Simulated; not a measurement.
# Cu2O4Ca4Br4, LDA: a self-consistent calculation at fixed positions

Program: an electronic-structure code (development build), plane waves with its own PAW datasets. The cell is strained, with displaced atoms. It was generated, and needn't be a real material.

## Input

Lengths are in Å, energies in eV and positions fractional. Keys for the starting density, mixing and convergence are left out.

```yaml
crystal:
  lattice:
    - [-0.024872, 7.737463, -0.005975]
    - [3.847932, -0.012436, -0.054434]
    - [2.039006, 1.934803, -8.665111]
  atoms:
    - { symbol: Cu, position: [0.008963, 0.991266, 0.986363] }
    - { symbol: Cu, position: [0.515142, 0.989439, 0.991619] }
    - { symbol: O, position: [0.240754, 0.00734, 0.994291] }
    - { symbol: O, position: [0.74842, 0.005187, 0.995471] }
    - { symbol: O, position: [0.998039, 0.422764, 0.007839] }
    - { symbol: O, position: [0.501302, 0.450229, 0.009352] }
    - { symbol: Ca, position: [0.202954, 0.397463, 0.185762] }
    - { symbol: Ca, position: [0.697023, 0.401479, 0.178319] }
    - { symbol: Ca, position: [0.275211, 0.644265, 0.816463] }
    - { symbol: Ca, position: [0.80924, 0.586675, 0.821826] }
    - { symbol: Br, position: [0.103025, 0.164918, 0.66526] }
    - { symbol: Br, position: [0.585594, 0.193993, 0.63074] }
    - { symbol: Br, position: [0.434789, 0.858256, 0.352689] }
    - { symbol: Br, position: [0.918928, 0.828537, 0.347935] }
kpoints:
  mp_grid: { grid: [3, 5, 2], shift: [0.5, 0.5, 0.5] }
magnetization:
  spin_polarized: false
scf:
  occupations: { method: gaussian, width: 0.0826 }
  lower_state_search: "off"
hamiltonian:
  pseudopotentials: { kind: paw }
  xc: lda
basis:
  ecutwfc: 420
```

## Result

- Free energy: -33214.6107 eV per cell, -2372.4722 eV per atom (its zero depends on the PAW datasets)
- Energy extrapolated to zero smearing: -33214.6052 eV per cell
- Valence electrons: 130
- k-points at the start of the run: 15
- Spin: not polarised

Electrons near each atom are the smooth valence density's integral over a sphere (radii in Å: Cu 1.40, O 0.95, Ca 1.40, Br 1.40). The spheres may overlap, only waves up to 11 Å⁻¹ are summed, and the values aren't ionic charges.

| Atom | Electrons |
|---|---|
| Cu 1 | 19.77 |
| Cu 2 | 19.37 |
| O 3 | 5.66 |
| O 4 | 5.68 |
| O 5 | 5.72 |
| O 6 | 5.66 |
| Ca 7 | 8.45 |
| Ca 8 | 8.54 |
| Ca 9 | 8.56 |
| Ca 10 | 8.49 |
| Br 11 | 6.14 |
| Br 12 | 6.04 |
| Br 13 | 6.10 |
| Br 14 | 6.08 |

Long-wave Fourier components of the smooth valence density, as its integral over the cell times exp(-iG·r), in electrons:

| h k l | d, Å | Re | Im |
|---|---|---|---|
| 0 0 1 | 8.634 | 59.9 | 2.05 |
| 1 0 0 | 7.548 | 1.11 | 0.25 |
| 1 0 1 | 6.427 | 3.86 | 3.44 |
| 1 0 -1 | 5.148 | 0.51 | -2.00 |
| 0 0 2 | 4.317 | 29.6 | 4.37 |
| 1 0 2 | 4.163 | -2.18 | 6.02 |
| 0 1 1 | 3.777 | 14.9 | 1.48 |
| 2 0 1 | 3.776 | 15.7 | -5.95 |
| 2 0 0 | 3.774 | 17.3 | -7.70 |
| 0 1 0 | 3.732 | 19.8 | -2.15 |
| 1 0 -2 | 3.435 | -1.96 | -0.43 |
| 1 -1 0 | 3.428 | -1.78 | -1.45 |
| 1 1 1 | 3.428 | 2.55 | 0.41 |
| 1 -1 -1 | 3.330 | -1.75 | 3.16 |

This state isn't known to be the ground state.
